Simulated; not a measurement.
# NTl, PBE0: a self-consistent calculation at fixed positions

Program: an electronic-structure code (development build), plane waves with its own PAW datasets. The system is an isolated atom, molecule or cluster in a periodic box.

## Input

Lengths are in Å, energies in eV and positions fractional. Keys for the starting density, mixing and convergence are left out.

```yaml
crystal:
  lattice:
    - [10.552474, 0.0, 0.0]
    - [0.0, 10.552474, 0.0]
    - [0.0, 0.0, 10.552474]
  atoms:
    - { symbol: "N", position: [0.5, 0.5, 0.41513971], spin: 1.0 }
    - { symbol: Tl, position: [0.5, 0.5, 0.58486029], spin: 1.0 }
kpoints:
  mp_grid: { grid: [1, 1, 1], shift: [0, 0, 0] }
magnetization:
  spin_polarized: true
scf:
  occupations: { method: fermi_dirac, width: 0.0125 }
hamiltonian:
  pseudopotentials: { kind: paw }
  xc: pbe0
basis:
  ecutwfc: 420
```

## Result

- Free energy: -11822.0360 eV per cell, -5911.0180 eV per atom (its zero depends on the PAW datasets)
- Valence electrons: 18
- Spin: collinear
- Total spin moment of the cell: about 2.0 μB

Electrons near each atom are the smooth valence density's integral over a sphere (radii in Å: N 1.02, Tl 1.40). The spheres may overlap, only waves up to 11 Å⁻¹ are summed, and the values aren't ionic charges. The spin moments are the program's own, from other spheres that don't overlap.

| Atom | Electrons | Spin moment, μB |
|---|---|---|
| N 1 | 4.64 | 1.04 |
| Tl 2 | 11.67 | 0.06 |

Long-wave Fourier components of the smooth valence density, as its integral over the cell times exp(-iG·r), in electrons:

| h k l | d, Å | Re | Im |
|---|---|---|---|
| 0 0 1 | 10.553 | -14.6 | 3.47 |
| 0 1 0 | 10.553 | -17.1 | 0.00 |
| 1 0 0 | 10.553 | -17.1 | 0.00 |
| 0 1 1 | 7.462 | 13.9 | -3.27 |
| 0 1 -1 | 7.462 | 13.9 | 3.27 |
| 1 0 1 | 7.462 | 13.9 | -3.28 |
| 1 0 -1 | 7.462 | 13.9 | 3.28 |
| 1 1 0 | 7.462 | 16.4 | 0.00 |
| 1 -1 0 | 7.462 | 16.2 | 0.00 |
| 1 1 1 | 6.093 | -13.3 | 3.08 |
| 1 1 -1 | 6.093 | -13.3 | -3.08 |
| 1 -1 1 | 6.093 | -13.2 | 3.10 |
| 1 -1 -1 | 6.093 | -13.2 | -3.10 |
| 0 0 2 | 5.276 | 6.91 | -4.82 |

This state isn't known to be the ground state.
